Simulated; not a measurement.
# F8SiGe, r2SCAN: a self-consistent calculation at fixed positions

Program: an electronic-structure code (development build), plane waves with its own PAW datasets. The cell is a crystal's, with a point defect. It was generated, and needn't be a real material.

## Input

Lengths are in Å, energies in eV and positions fractional. Keys for the starting density, mixing and convergence are left out.

```yaml
crystal:
  lattice:
    - [0.157025, 5.577137, 5.407023]
    - [2.659993, -2.582682, 2.576138]
    - [2.908828, 2.785612, -2.622042]
  atoms:
    - { symbol: F, position: [0.153779, 0.143533, 0.200482] }
    - { symbol: F, position: [0.686412, 0.70653, 0.703474] }
    - { symbol: F, position: [0.311636, 0.666628, 0.676216] }
    - { symbol: F, position: [0.802002, 0.179213, 0.182554] }
    - { symbol: F, position: [0.992144, 0.015805, 0.679763] }
    - { symbol: F, position: [0.49568, 0.51522, 0.161481] }
    - { symbol: F, position: [0.026999, 0.644502, 0.974509] }
    - { symbol: F, position: [0.499966, 0.103662, 0.529323] }
    - { symbol: Si, position: [0.013388, 0.017698, 0.004269] }
    - { symbol: Ge, position: [0.470663, 0.509133, 0.490623] }
kpoints:
  mp_grid: { grid: [3, 4, 4], shift: [0.5, 0.5, 0.5] }
magnetization:
  spin_polarized: false
scf:
  occupations: { method: fermi_dirac }
  lower_state_search: "off"
hamiltonian:
  pseudopotentials: { kind: paw }
  xc: r2scan
basis:
  ecutwfc: 500
```

## Result

- Free energy: -11422.2194 eV per cell, -1142.2219 eV per atom (its zero depends on the PAW datasets)
- Energy extrapolated to zero smearing: -11422.2194 eV per cell
- Valence electrons: 74
- k-points at the start of the run: 24
- Spin: not polarised

Electrons near each atom are the smooth valence density's integral over a sphere (radii in Å: F 0.96, Si 1.40, Ge 1.40). The spheres may overlap, only waves up to 11 Å⁻¹ are summed, and the values aren't ionic charges.

| Atom | Electrons |
|---|---|
| F 1 | 6.89 |
| F 2 | 6.61 |
| F 3 | 6.92 |
| F 4 | 6.67 |
| F 5 | 6.82 |
| F 6 | 6.85 |
| F 7 | 6.80 |
| F 8 | 6.67 |
| Si 9 | 7.45 |
| Ge 10 | 15.52 |

Long-wave Fourier components of the smooth valence density, as its integral over the cell times exp(-iG·r), in electrons:

| h k l | d, Å | Re | Im |
|---|---|---|---|
| 1 0 0 | 7.760 | -8.82 | -2.45 |
| 0 0 1 | 4.599 | -8.77 | 1.83 |
| 0 1 0 | 4.325 | -6.33 | 2.49 |
| 1 0 1 | 4.046 | 21.5 | 3.98 |
| 2 0 0 | 3.880 | 19.5 | 0.33 |
| 1 0 -1 | 3.872 | 21.6 | 0.67 |
| 1 1 0 | 3.799 | 21.5 | 1.34 |
| 1 -1 0 | 3.758 | 17.9 | 5.71 |
| 0 1 -1 | 3.729 | 20.2 | -0.70 |
| 1 -1 1 | 3.401 | -7.89 | -4.62 |
| 1 1 -1 | 3.323 | -2.39 | 3.76 |
| 2 0 1 | 3.042 | -8.44 | -6.01 |
| 2 1 0 | 2.907 | -6.01 | -5.17 |
| 2 0 -1 | 2.895 | -5.94 | -6.35 |

This state isn't known to be the ground state.
